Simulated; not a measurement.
# Os8In6, PBE: a self-consistent calculation at fixed positions

Program: an electronic-structure code (development build), plane waves with its own PAW datasets. The cell is a known structure type with other elements put in, at an estimated volume. It was generated, and needn't be a real material.

## Input

Lengths are in Å, energies in eV and positions fractional. Keys for the starting density, mixing and convergence are left out.

```yaml
crystal:
  lattice:
    - [-3.997959, 3.997959, 3.997959]
    - [3.997959, -3.997959, 3.997959]
    - [3.997959, 3.997959, -3.997959]
  atoms:
    - { symbol: Os, position: [0.5552, 0.5552, 0.5552] }
    - { symbol: Os, position: [0.4448, 0.5, 0.0] }
    - { symbol: Os, position: [0.5, 0.0, 0.9448] }
    - { symbol: Os, position: [0.0, 0.4448, 0.5] }
    - { symbol: Os, position: [0.9448, 0.5, 0.0] }
    - { symbol: Os, position: [0.0552, 0.0552, 0.0552] }
    - { symbol: Os, position: [0.0, 0.9448, 0.5] }
    - { symbol: Os, position: [0.5, 0.0, 0.4448] }
    - { symbol: In, position: [0.25, 0.125, 0.875] }
    - { symbol: In, position: [0.875, 0.25, 0.125] }
    - { symbol: In, position: [0.75, 0.375, 0.625] }
    - { symbol: In, position: [0.625, 0.75, 0.375] }
    - { symbol: In, position: [0.125, 0.875, 0.25] }
    - { symbol: In, position: [0.375, 0.625, 0.75] }
kpoints:
  mp_grid: { grid: [3, 3, 3], shift: [0.5, 0.5, 0.5] }
magnetization:
  spin_polarized: false
scf:
  occupations: { method: gaussian, width: 0.261 }
  lower_state_search: "off"
hamiltonian:
  pseudopotentials: { kind: paw }
  xc: pbe
basis:
  ecutwfc: 420
```

## Result

- Free energy: -124586.4813 eV per cell, -8899.0344 eV per atom (its zero depends on the PAW datasets)
- Energy extrapolated to zero smearing: -124586.0603 eV per cell
- Valence electrons: 206
- k-points at the start of the run: 4
- Spin: not polarised

Electrons near each atom are the smooth valence density's integral over a sphere (radii in Å: Os 1.40, In 1.40). The spheres may overlap, only waves up to 11 Å⁻¹ are summed, and the values aren't ionic charges.

| Atom | Electrons |
|---|---|
| Os 1 | 15.56 |
| Os 2 | 15.56 |
| Os 3 | 15.56 |
| Os 4 | 15.56 |
| Os 5 | 15.56 |
| Os 6 | 15.56 |
| Os 7 | 15.56 |
| Os 8 | 15.56 |
| In 9 | 13.44 |
| In 10 | 13.44 |
| In 11 | 13.44 |
| In 12 | 13.44 |
| In 13 | 13.44 |
| In 14 | 13.44 |

Long-wave Fourier components of the smooth valence density, as its integral over the cell times exp(-iG·r), in electrons:

| h k l | d, Å | Re | Im |
|---|---|---|---|
| 0 1 1 | 3.264 | 11.6 | -35.5 |
| 0 1 -2 | 3.264 | 11.6 | -35.5 |
| 0 2 -1 | 3.264 | -11.6 | -35.5 |
| 1 0 1 | 3.264 | 11.6 | -35.5 |
| 1 0 -2 | 3.264 | -11.6 | 35.5 |
| 1 1 0 | 3.264 | 11.6 | -35.5 |
| 1 1 -2 | 3.264 | -11.6 | 35.5 |
| 1 -2 0 | 3.264 | 11.6 | -35.5 |
| 1 -2 1 | 3.264 | -11.6 | 35.5 |
| 2 0 -1 | 3.264 | 11.6 | 35.5 |
| 2 -1 0 | 3.264 | -11.6 | -35.5 |
| 2 -1 -1 | 3.264 | -11.6 | -35.5 |
| 0 0 2 | 2.827 | 46.4 | 0.00 |
| 0 2 0 | 2.827 | 46.4 | 0.00 |

This state isn't known to be the ground state.
